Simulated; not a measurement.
# Cl2O2H2, a composed functional: a self-consistent calculation at fixed positions

Program: an electronic-structure code (development build), plane waves with its own PAW datasets. The cell is a known structure type with other elements put in, then strained and with its atoms displaced. It was generated, and needn't be a real material.

## Input

Lengths are in Å, energies in eV and positions fractional. Keys for the starting density, mixing and convergence are left out.

```yaml
crystal:
  lattice:
    - [3.475985, 0.049956, 0.021816]
    - [0.049956, 3.453779, -0.033713]
    - [0.036978, -0.057143, 5.87094]
  atoms:
    - { symbol: Cl, position: [0.007249, 0.507308, 0.628504] }
    - { symbol: Cl, position: [0.493412, 0.990892, 0.364133] }
    - { symbol: O, position: [0.000575, 0.001412, 0.005054] }
    - { symbol: O, position: [0.493404, 0.508672, 0.002066] }
    - { symbol: H, position: [0.001428, 0.500897, 0.18057] }
    - { symbol: H, position: [0.488711, 0.999642, 0.817461] }
kpoints:
  mp_grid: { grid: [5, 5, 3], shift: [0.0, 0.0, 0.5] }
magnetization:
  spin_polarized: false
scf:
  occupations: { method: fermi_dirac }
  lower_state_search: "off"
hamiltonian:
  pseudopotentials: { kind: paw }
  xc: { exchange: r2scan, correlation: pbe }
basis:
  ecutwfc: 500
```

## Result

- Free energy: -3320.9356 eV per cell, -553.4893 eV per atom (its zero depends on the PAW datasets)
- Energy extrapolated to zero smearing: -3320.8098 eV per cell
- Valence electrons: 28
- k-points at the start of the run: 38
- Spin: not polarised

Electrons near each atom are the smooth valence density's integral over a sphere (radii in Å: Cl 1.28, O 0.95, H 0.66). The spheres may overlap, only waves up to 11 Å⁻¹ are summed, and the values aren't ionic charges.

| Atom | Electrons |
|---|---|
| Cl 1 | 5.96 |
| Cl 2 | 5.95 |
| O 3 | 5.19 |
| O 4 | 5.19 |
| H 5 | 0.30 |
| H 6 | 0.29 |

Long-wave Fourier components of the smooth valence density, as its integral over the cell times exp(-iG·r), in electrons:

| h k l | d, Å | Re | Im |
|---|---|---|---|
| 0 0 1 | 5.870 | 3.87 | -0.42 |
| 1 0 0 | 3.475 | 0.02 | -0.61 |
| 0 1 0 | 3.452 | -0.01 | 0.62 |
| 1 0 1 | 3.007 | -0.09 | 4.20 |
| 0 1 -1 | 3.002 | 0.09 | 4.32 |
| 1 0 -1 | 2.973 | -0.13 | -4.17 |
| 0 1 1 | 2.950 | 0.15 | -4.30 |
| 0 0 2 | 2.935 | 7.34 | -0.41 |
| 1 1 0 | 2.485 | 1.95 | -0.13 |
| 1 -1 0 | 2.414 | 2.04 | 0.38 |
| 1 1 -1 | 2.293 | 9.50 | 0.00 |
| 1 1 1 | 2.285 | 8.93 | -0.18 |
| 0 1 -2 | 2.258 | -0.17 | -4.11 |
| 1 0 2 | 2.257 | 0.18 | -4.59 |

This state isn't known to be the ground state.
